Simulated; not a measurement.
# Ba5InPrAg2, a composed functional: a self-consistent calculation at fixed positions

Program: an electronic-structure code (development build), plane waves with its own PAW datasets. The cell is a stack of two films. It was generated, and needn't be a real material.

## Input

Lengths are in Å, energies in eV and positions fractional. Keys for the starting density, mixing and convergence are left out.

```yaml
crystal:
  lattice:
    - [4.548159, 0.038291, 0.074305]
    - [1.887367, -4.26397, 0.015953]
    - [0.329723, 0.076009, 20.503388]
  atoms:
    - { symbol: Ba, position: [0.116951, 0.230797, 0.079596] }
    - { symbol: Ba, position: [0.640949, 0.725218, 0.236308] }
    - { symbol: Ba, position: [0.099204, 0.242088, 0.397043] }
    - { symbol: Ba, position: [0.647107, 0.743205, 0.536584] }
    - { symbol: Ba, position: [0.116064, 0.25362, 0.697452] }
    - { symbol: In, position: [0.131454, 0.219923, 0.866931] }
    - { symbol: Pr, position: [0.841126, 0.844503, 0.971158] }
    - { symbol: Ag, position: [0.463493, 0.504888, 0.913529] }
    - { symbol: Ag, position: [0.759383, 0.901773, 0.809795] }
kpoints:
  mp_grid: { grid: [4, 4, 1], shift: [0.0, 0.5, 0.5] }
magnetization:
  spin_polarized: true
scf:
  occupations: { method: gaussian, width: 0.0259 }
hamiltonian:
  pseudopotentials: { kind: paw }
  xc: { exchange: { slater: 0.25, b88: 0.75 }, correlation: lda }
basis:
  ecutwfc: 420
```

## Result

- Free energy: -57664.2894 eV per cell, -6407.1433 eV per atom (its zero depends on the PAW datasets)
- Energy extrapolated to zero smearing: -57664.2876 eV per cell
- Valence electrons: 114
- k-points at the start of the run: 8
- Spin: collinear
- Total spin moment of the cell: about 3.0 μB

Electrons near each atom are the smooth valence density's integral over a sphere (radii in Å: Ba 1.40, In 1.40, Pr 1.40, Ag 1.40). The spheres may overlap, only waves up to 11 Å⁻¹ are summed, and the values aren't ionic charges. The spin moments are the program's own, from other spheres that don't overlap.

| Atom | Electrons | Spin moment, μB |
|---|---|---|
| Ba 1 | 7.41 | 0.08 |
| Ba 2 | 7.34 | 0.03 |
| Ba 3 | 7.36 | -0.02 |
| Ba 4 | 7.36 | 0.01 |
| Ba 5 | 7.34 | 0.03 |
| In 6 | 11.57 | 0.01 |
| Pr 7 | 10.57 | 2.35 |
| Ag 8 | 18.22 | 0.01 |
| Ag 9 | 18.03 | 0.01 |

Long-wave Fourier components of the smooth valence density, as its integral over the cell times exp(-iG·r), in electrons:

| h k l | d, Å | Re | Im |
|---|---|---|---|
| 0 0 1 | 20.495 | 33.1 | 30.3 |
| 0 0 2 | 10.247 | 4.52 | 35.3 |
| 0 0 3 | 6.832 | -15.0 | 15.4 |
| 0 0 4 | 5.124 | -7.96 | 2.01 |
| 0 1 0 | 4.280 | 3.36 | 1.22 |
| 0 1 -1 | 4.195 | -2.99 | -5.56 |
| 0 1 1 | 4.184 | -1.62 | 6.61 |
| 1 0 0 | 4.173 | 2.67 | 9.61 |
| 1 0 1 | 4.115 | -7.64 | 1.93 |
| 0 0 5 | 4.099 | -3.36 | -3.15 |
| 1 0 -1 | 4.063 | 3.23 | 0.59 |
| 0 1 -2 | 3.959 | -12.1 | 1.96 |
| 0 1 2 | 3.939 | -9.81 | -1.24 |
| 1 0 2 | 3.909 | -5.82 | -10.1 |

This state isn't known to be the ground state. An open f shell has many self-consistent states, and a run often ends in a higher one.
